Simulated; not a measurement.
# IrMn3N, PBE: a self-consistent calculation at fixed positions

Program: an electronic-structure code (development build), plane waves with its own PAW datasets. The cell is strained, with displaced atoms. It was generated, and needn't be a real material.

## Input

Lengths are in Å, energies in eV and positions fractional. Keys for the starting density, mixing and convergence are left out.

```yaml
crystal:
  lattice:
    - [3.838086, -0.029093, 0.003282]
    - [-0.029093, 3.903845, -0.018172]
    - [0.003282, -0.018172, 4.030133]
  atoms:
    - { symbol: Ir, position: [0.99659, 0.024963, 0.974905] }
    - { symbol: Mn, position: [0.992765, 0.506964, 0.509577] }
    - { symbol: Mn, position: [0.515367, 0.016677, 0.480281] }
    - { symbol: Mn, position: [0.502186, 0.503064, 0.003465] }
    - { symbol: "N", position: [0.477844, 0.48092, 0.525252] }
kpoints:
  mp_grid: { grid: [5, 5, 5], shift: [0.5, 0.0, 0.5] }
magnetization:
  spin_polarized: false
scf:
  occupations: { method: fermi_dirac }
  lower_state_search: "off"
hamiltonian:
  pseudopotentials: { kind: paw }
  xc: pbe
basis:
  ecutwfc: 420
```

## Result

- Free energy: -24015.7552 eV per cell, -4803.1510 eV per atom (its zero depends on the PAW datasets)
- Energy extrapolated to zero smearing: -24015.6215 eV per cell
- Valence electrons: 67
- k-points at the start of the run: 63
- Spin: not polarised

Electrons near each atom are the smooth valence density's integral over a sphere (radii in Å: Ir 1.40, Mn 1.40, N 1.02). The spheres may overlap, only waves up to 11 Å⁻¹ are summed, and the values aren't ionic charges.

| Atom | Electrons |
|---|---|
| Ir 1 | 15.84 |
| Mn 2 | 15.09 |
| Mn 3 | 15.04 |
| Mn 4 | 14.86 |
| N 5 | 5.16 |

Long-wave Fourier components of the smooth valence density, as its integral over the cell times exp(-iG·r), in electrons:

| h k l | d, Å | Re | Im |
|---|---|---|---|
| 0 0 1 | 4.030 | -3.49 | 1.56 |
| 0 1 0 | 3.903 | -3.68 | -2.90 |
| 1 0 0 | 3.838 | -3.43 | 1.58 |
| 0 1 -1 | 2.817 | 2.10 | 0.43 |
| 0 1 1 | 2.791 | 2.32 | -0.93 |
| 1 0 1 | 2.781 | 2.19 | 2.35 |
| 1 0 -1 | 2.777 | 1.92 | -3.61 |
| 1 -1 0 | 2.757 | 2.17 | 0.76 |
| 1 1 0 | 2.716 | 2.20 | 1.23 |
| 1 -1 1 | 2.284 | 29.4 | 3.92 |
| 1 -1 -1 | 2.268 | 29.5 | 0.21 |
| 1 1 -1 | 2.258 | 29.0 | -5.31 |
| 1 1 1 | 2.247 | 29.3 | -1.70 |
| 0 0 2 | 2.015 | 29.7 | 1.73 |

This state isn't known to be the ground state.
